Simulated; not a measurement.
# Sc2Bi2O2C2, r2SCAN: a self-consistent calculation at fixed positions

Program: an electronic-structure code (development build), plane waves with its own PAW datasets. The cell is a known structure type with other elements put in, at an estimated volume. It was generated, and needn't be a real material.

## Input

Lengths are in Å, energies in eV and positions fractional. Keys for the starting density, mixing and convergence are left out.

```yaml
crystal:
  lattice:
    - [1.820508, 3.153206, 0.0]
    - [-1.820508, 3.153206, 0.0]
    - [0.0, -2.102137, 11.212296]
  atoms:
    - { symbol: Sc, position: [0.0, 0.0, 0.0] }
    - { symbol: Sc, position: [0.5, 0.5, 0.5] }
    - { symbol: Bi, position: [0.73919, 0.73919, 0.21757] }
    - { symbol: Bi, position: [0.26081, 0.26081, 0.78243] }
    - { symbol: O, position: [0.19972, 0.19972, 0.59916] }
    - { symbol: O, position: [0.80028, 0.80028, 0.40084] }
    - { symbol: C, position: [0.61816, 0.61816, 0.85448] }
    - { symbol: C, position: [0.38184, 0.38184, 0.14552] }
kpoints:
  mp_grid: { grid: [6, 6, 2], shift: [0.0, 0.0, 0.0] }
magnetization:
  spin_polarized: false
scf:
  occupations: { method: fermi_dirac }
  lower_state_search: "off"
hamiltonian:
  pseudopotentials: { kind: paw }
  xc: r2scan
basis:
  ecutwfc: 500
```

## Result

- Free energy: -30740.6533 eV per cell, -3842.5817 eV per atom (its zero depends on the PAW datasets)
- Energy extrapolated to zero smearing: -30740.5847 eV per cell
- Valence electrons: 72
- k-points at the start of the run: 26
- Spin: not polarised

Electrons near each atom are the smooth valence density's integral over a sphere (radii in Å: Sc 1.40, Bi 1.40, O 0.95, C 1.06). The spheres may overlap, only waves up to 11 Å⁻¹ are summed, and the values aren't ionic charges.

| Atom | Electrons |
|---|---|
| Sc 1 | 9.48 |
| Sc 2 | 9.25 |
| Bi 3 | 13.18 |
| Bi 4 | 13.18 |
| O 5 | 5.70 |
| O 6 | 5.70 |
| C 7 | 3.74 |
| C 8 | 3.74 |

Long-wave Fourier components of the smooth valence density, as its integral over the cell times exp(-iG·r), in electrons:

| h k l | d, Å | Re | Im |
|---|---|---|---|
| 0 0 1 | 11.212 | 0.96 | 0.00 |
| 0 0 2 | 5.606 | -2.37 | 0.00 |
| 0 0 3 | 3.737 | -13.5 | 0.00 |
| 1 0 0 | 3.139 | -1.92 | 0.00 |
| 1 1 -1 | 3.139 | -1.92 | 0.00 |
| 0 1 0 | 3.139 | -1.92 | 0.00 |
| 1 0 -1 | 3.099 | -10.4 | 0.00 |
| 1 1 0 | 3.099 | -10.4 | 0.00 |
| 0 1 -1 | 3.099 | -10.4 | 0.00 |
| 1 0 1 | 2.953 | 25.2 | 0.00 |
| 1 1 -2 | 2.953 | 25.2 | 0.00 |
| 0 1 1 | 2.953 | 25.2 | 0.00 |
| 1 0 -2 | 2.855 | 7.81 | 0.00 |
| 1 1 1 | 2.855 | 7.81 | 0.00 |

This state isn't known to be the ground state.
